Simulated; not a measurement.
# CoCr, PBE: a self-consistent calculation at fixed positions

Program: an electronic-structure code (development build), plane waves with its own PAW datasets. The cell is a known structure type with other elements put in, at an estimated volume, with no exact symmetry. It was generated, and needn't be a real material.

## Input

Lengths are in Å, energies in eV and positions fractional. Keys for the starting density, mixing and convergence are left out.

```yaml
crystal:
  lattice:
    - [2.57621852, -0.05048466, -0.03995261]
    - [0.00159094, 2.52186174, -0.06292618]
    - [-0.00136503, -0.0407012, 3.74243368]
  atoms:
    - { symbol: Co, position: [0.011496549, 0.999065686, 0.988158402], spin: 2.32, spin_axis: [-0.11176, -0.85209, 0.51132] }
    - { symbol: Cr, position: [0.497413466, 0.493178894, 0.499312442], spin: 2.32, spin_axis: [-0.25796, -0.40859, 0.87551] }
kpoints:
  mp_grid: { grid: [7, 7, 5], shift: [0.0, 0.0, 0.0] }
magnetization:
  noncollinear: true
  spin_orbit: false
scf:
  occupations: { method: fermi_dirac }
hamiltonian:
  pseudopotentials: { kind: paw }
  xc: pbe
basis:
  ecutwfc: 420
```

## Result

The moments were held by a constraint that the input above leaves out: spin_locking {"lock_directions": true}.

- Free energy: -8503.6263 eV per cell, -4251.8131 eV per atom (its zero depends on the PAW datasets)
- Energy extrapolated to zero smearing: -8503.5894 eV per cell
- Valence electrons: 31
- k-points at the start of the run: 123
- Spin: spinor wavefunctions, with every site's spin moment under 0.01 μB

Electrons near each atom are the smooth valence density's integral over a sphere (radii in Å: Co 1.39, Cr 1.40). The spheres may overlap, only waves up to 11 Å⁻¹ are summed, and the values aren't ionic charges.

| Atom | Electrons |
|---|---|
| Co 1 | 16.91 |
| Cr 2 | 13.65 |

Long-wave Fourier components of the smooth valence density, as its integral over the cell times exp(-iG·r), in electrons:

| h k l | d, Å | Re | Im |
|---|---|---|---|
| 0 0 1 | 3.740 | 3.20 | 0.99 |
| 1 0 0 | 2.576 | 3.17 | -0.97 |
| 0 1 0 | 2.521 | 3.19 | -0.28 |
| 1 0 -1 | 2.138 | 17.0 | -1.38 |
| 0 1 -1 | 2.126 | 16.9 | -0.42 |
| 1 0 1 | 2.106 | 16.8 | 0.16 |
| 0 1 1 | 2.056 | 16.4 | 1.10 |
| 0 0 2 | 1.870 | 14.9 | 1.38 |
| 1 -1 0 | 1.819 | 14.5 | -0.84 |
| 1 1 0 | 1.785 | 14.2 | -0.23 |
| 1 -1 1 | 1.645 | 2.75 | 0.08 |
| 1 1 -1 | 1.634 | 2.67 | -1.37 |
| 1 -1 -1 | 1.627 | 2.65 | -1.02 |
| 1 1 1 | 1.588 | 2.72 | -0.25 |
